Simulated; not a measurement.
# O6F2K6C2, r2SCAN: a self-consistent calculation at fixed positions

Program: an electronic-structure code (development build), plane waves with its own PAW datasets. The cell is strained, with displaced atoms. It was generated, and needn't be a real material.

## Input

Lengths are in Å, energies in eV and positions fractional. Keys for the starting density, mixing and convergence are left out.

```yaml
crystal:
  lattice:
    - [3.775249, 2.179268, 5.560951]
    - [-3.774601, 2.178359, 5.560867]
    - [-0.000463, -4.363502, 5.563212]
  atoms:
    - { symbol: O, position: [0.912377, 0.750648, 0.582314] }
    - { symbol: O, position: [0.576527, 0.915866, 0.742459] }
    - { symbol: O, position: [0.744481, 0.566751, 0.938116] }
    - { symbol: O, position: [0.074068, 0.237951, 0.42542] }
    - { symbol: O, position: [0.424367, 0.0643, 0.259197] }
    - { symbol: O, position: [0.240257, 0.419549, 0.091343] }
    - { symbol: F, position: [0.009356, 0.997159, 0.99254] }
    - { symbol: F, position: [0.508953, 0.498509, 0.487944] }
    - { symbol: K, position: [0.326367, 0.755597, 0.168108] }
    - { symbol: K, position: [0.182882, 0.307385, 0.749019] }
    - { symbol: K, position: [0.746988, 0.175239, 0.322555] }
    - { symbol: K, position: [0.677275, 0.237958, 0.820575] }
    - { symbol: K, position: [0.81289, 0.694892, 0.247108] }
    - { symbol: K, position: [0.247875, 0.815889, 0.678566] }
    - { symbol: C, position: [0.747304, 0.748482, 0.74779] }
    - { symbol: C, position: [0.240771, 0.240934, 0.25719] }
kpoints:
  mp_grid: { grid: [3, 3, 3], shift: [0.5, 0.5, 0.5] }
magnetization:
  spin_polarized: false
scf:
  occupations: { method: fermi_dirac, width: 0.1224 }
  lower_state_search: "off"
hamiltonian:
  pseudopotentials: { kind: paw }
  xc: r2scan
basis:
  ecutwfc: 500
```

## Result

- Free energy: -14801.8901 eV per cell, -925.1181 eV per atom (its zero depends on the PAW datasets)
- Energy extrapolated to zero smearing: -14801.8901 eV per cell
- Valence electrons: 112
- k-points at the start of the run: 14
- Spin: not polarised

Electrons near each atom are the smooth valence density's integral over a sphere (radii in Å: O 0.95, F 0.96, K 1.40, C 1.06). The spheres may overlap, only waves up to 11 Å⁻¹ are summed, and the values aren't ionic charges.

| Atom | Electrons |
|---|---|
| O 1 | 6.02 |
| O 2 | 5.98 |
| O 3 | 5.80 |
| O 4 | 5.99 |
| O 5 | 5.86 |
| O 6 | 5.93 |
| F 7 | 6.73 |
| F 8 | 6.72 |
| K 9 | 7.86 |
| K 10 | 7.84 |
| K 11 | 7.85 |
| K 12 | 7.84 |
| K 13 | 7.85 |
| K 14 | 7.85 |
| C 15 | 5.77 |
| C 16 | 5.73 |

Long-wave Fourier components of the smooth valence density, as the integral over the cell of the density times exp(-iG·r), in electrons:

| h k l | d, Å | Re | Im |
|---|---|---|---|
| 0 0 1 | 6.092 | -0.27 | -0.67 |
| 1 0 0 | 6.088 | -0.79 | 0.63 |
| 0 1 0 | 6.087 | 2.59 | 0.52 |
| 1 1 1 | 5.562 | 0.10 | -0.18 |
| 0 1 1 | 5.148 | -3.24 | 1.50 |
| 1 0 1 | 5.147 | -1.94 | 0.18 |
| 1 1 0 | 5.146 | -3.14 | -2.01 |
| 1 0 -1 | 3.777 | 6.63 | -1.46 |
| 0 1 -1 | 3.776 | 5.45 | 0.01 |
| 1 -1 0 | 3.775 | 7.55 | 0.22 |
| 1 1 2 | 3.518 | 27.0 | 0.45 |
| 2 1 1 | 3.516 | 26.7 | 1.07 |
| 1 2 1 | 3.516 | 25.9 | 2.33 |
| 1 1 -1 | 3.210 | 1.03 | -0.99 |

This state isn't known to be the ground state.
